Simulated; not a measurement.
# Er2Cs2Se6Zn2, a composed functional: a self-consistent calculation at fixed positions

Program: an electronic-structure code (development build), plane waves with its own PAW datasets. The cell is strained, with displaced atoms. It was generated, and needn't be a real material.

## Input

Lengths are in Å, energies in eV and positions fractional. Keys for the starting density, mixing and convergence are left out.

```yaml
crystal:
  lattice:
    - [4.259362, 0.018931, -0.004858]
    - [2.093314, -8.293939, 0.238246]
    - [0.012813, 0.330438, -11.053697]
  atoms:
    - { symbol: Er, position: [0.978102, 0.997525, 0.994931] }
    - { symbol: Er, position: [0.03163, 0.98931, 0.493214] }
    - { symbol: Cs, position: [0.710136, 0.526221, 0.736993] }
    - { symbol: Cs, position: [0.196341, 0.462824, 0.268626] }
    - { symbol: Se, position: [0.397421, 0.223607, 0.935677] }
    - { symbol: Se, position: [0.645364, 0.761356, 0.438803] }
    - { symbol: Se, position: [0.607229, 0.770701, 0.061486] }
    - { symbol: Se, position: [0.246814, 0.258407, 0.51876] }
    - { symbol: Se, position: [0.110871, 0.843404, 0.746954] }
    - { symbol: Se, position: [0.913692, 0.119009, 0.253141] }
    - { symbol: Zn, position: [0.466151, 0.094189, 0.763288] }
    - { symbol: Zn, position: [0.558783, 0.945805, 0.27814] }
kpoints:
  mp_grid: { grid: [4, 2, 2], shift: [0.0, 0.5, 0.0] }
magnetization:
  spin_polarized: false
scf:
  occupations: { method: gaussian, width: 0.2095 }
  lower_state_search: "off"
hamiltonian:
  pseudopotentials: { kind: paw }
  xc: { exchange: { b88: 0.48, pbe: 0.52 }, correlation: pbe }
basis:
  ecutwfc: 420
```

## Result

- Free energy: -75073.6246 eV per cell, -6256.1354 eV per atom (its zero depends on the PAW datasets)
- Energy extrapolated to zero smearing: -75073.1387 eV per cell
- Valence electrons: 182
- k-points at the start of the run: 8
- Spin: not polarised

Electrons near each atom are the smooth valence density's integral over a sphere (radii in Å: Er 1.40, Cs 1.40, Se 1.40, Zn 1.40). The spheres may overlap, only waves up to 11 Å⁻¹ are summed, and the values aren't ionic charges.

| Atom | Electrons |
|---|---|
| Er 1 | 19.87 |
| Er 2 | 19.94 |
| Cs 3 | 6.69 |
| Cs 4 | 6.70 |
| Se 5 | 15.20 |
| Se 6 | 15.06 |
| Se 7 | 14.93 |
| Se 8 | 14.93 |
| Se 9 | 14.92 |
| Se 10 | 15.06 |
| Zn 11 | 11.22 |
| Zn 12 | 11.23 |

Long-wave Fourier components of the smooth valence density, as its integral over the cell times exp(-iG·r), in electrons:

| h k l | d, Å | Re | Im |
|---|---|---|---|
| 0 0 1 | 11.040 | -4.44 | -3.80 |
| 0 1 0 | 8.292 | 70.3 | 1.12 |
| 0 1 -1 | 6.826 | 0.59 | 3.48 |
| 0 1 1 | 6.450 | 6.97 | -5.14 |
| 0 0 2 | 5.520 | 20.9 | 15.6 |
| 0 1 -2 | 4.725 | 7.18 | -9.34 |
| 0 1 2 | 4.475 | 21.3 | 7.31 |
| 0 2 0 | 4.146 | -0.40 | 2.03 |
| 1 0 0 | 4.134 | 8.54 | -3.49 |
| 1 1 0 | 4.117 | -4.34 | -2.31 |
| 0 2 -1 | 3.959 | 3.02 | -1.08 |
| 1 0 1 | 3.893 | 11.3 | 6.87 |
| 1 1 -1 | 3.873 | 16.7 | 5.65 |
| 1 0 -1 | 3.851 | -33.3 | 10.3 |

This state isn't known to be the ground state.
